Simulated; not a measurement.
# Bi2Au3Cl8S2, PBE: a self-consistent calculation at fixed positions

Program: an electronic-structure code (development build), plane waves with its own PAW datasets. The cell is disordered. It was generated, and needn't be a real material.

## Input

Lengths are in Å, energies in eV and positions fractional. Keys for the starting density, mixing and convergence are left out.

```yaml
crystal:
  lattice:
    - [7.462302, -0.462296, -0.29306]
    - [1.013266, 6.992609, 0.040417]
    - [-1.940436, -2.098641, 7.910079]
  atoms:
    - { symbol: Bi, position: [0.310385, 0.450348, 0.071252] }
    - { symbol: Bi, position: [0.727887, 0.178271, 0.121682] }
    - { symbol: Au, position: [0.102536, 0.007472, 0.378449] }
    - { symbol: Au, position: [0.66068, 0.072911, 0.478091] }
    - { symbol: Au, position: [0.377632, 0.935564, 0.738207] }
    - { symbol: Cl, position: [0.687593, 0.623149, 0.328303] }
    - { symbol: Cl, position: [0.28022, 0.010188, 0.086287] }
    - { symbol: Cl, position: [0.339707, 0.540732, 0.464081] }
    - { symbol: Cl, position: [0.575783, 0.746316, 0.024832] }
    - { symbol: Cl, position: [0.033506, 0.221931, 0.730537] }
    - { symbol: Cl, position: [0.111032, 0.593508, 0.696092] }
    - { symbol: Cl, position: [0.876259, 0.489838, 0.978994] }
    - { symbol: Cl, position: [0.444677, 0.355148, 0.730355] }
    - { symbol: S, position: [0.867758, 0.912568, 0.799534] }
    - { symbol: S, position: [0.725982, 0.521817, 0.640078] }
kpoints:
  mp_grid: { grid: [3, 3, 3], shift: [0.5, 0.0, 0.5] }
magnetization:
  spin_polarized: false
scf:
  occupations: { method: fermi_dirac }
  lower_state_search: "off"
hamiltonian:
  pseudopotentials: { kind: paw }
  xc: pbe
basis:
  ecutwfc: 420
```

## Result

- Free energy: -74674.4985 eV per cell, -4978.2999 eV per atom (its zero depends on the PAW datasets)
- Energy extrapolated to zero smearing: -74674.3237 eV per cell
- Valence electrons: 155
- k-points at the start of the run: 14
- Spin: not polarised

Electrons near each atom are the smooth valence density's integral over a sphere (radii in Å: Bi 1.40, Au 1.40, Cl 1.28, S 1.32). The spheres may overlap, only waves up to 11 Å⁻¹ are summed, and the values aren't ionic charges.

| Atom | Electrons |
|---|---|
| Bi 1 | 12.37 |
| Bi 2 | 12.46 |
| Au 3 | 17.48 |
| Au 4 | 17.47 |
| Au 5 | 17.45 |
| Cl 6 | 6.04 |
| Cl 7 | 6.05 |
| Cl 8 | 6.04 |
| Cl 9 | 6.07 |
| Cl 10 | 6.02 |
| Cl 11 | 6.01 |
| Cl 12 | 6.06 |
| Cl 13 | 6.05 |
| S 14 | 4.79 |
| S 15 | 4.71 |

Long-wave Fourier components of the smooth valence density, as its integral over the cell times exp(-iG·r), in electrons:

| h k l | d, Å | Re | Im |
|---|---|---|---|
| 0 0 1 | 7.853 | -6.51 | 5.27 |
| 1 0 0 | 7.241 | -14.6 | -3.87 |
| 0 1 0 | 6.793 | 22.8 | -9.96 |
| 1 0 -1 | 6.099 | -13.6 | 1.65 |
| 0 1 -1 | 5.975 | -13.4 | 1.01 |
| 1 1 -1 | 5.122 | -15.7 | 14.0 |
| 1 1 0 | 4.988 | 9.96 | -1.91 |
| 1 -1 0 | 4.921 | -7.43 | 4.51 |
| 1 0 1 | 4.784 | 6.80 | -8.46 |
| 0 1 1 | 4.576 | -27.5 | -3.53 |
| 1 -1 1 | 4.224 | 2.72 | -12.1 |
| 1 -1 -1 | 4.118 | -3.97 | 18.8 |
| 0 0 2 | 3.926 | 3.34 | -6.36 |
| 0 1 -2 | 3.870 | 3.71 | -22.6 |

This state isn't known to be the ground state.
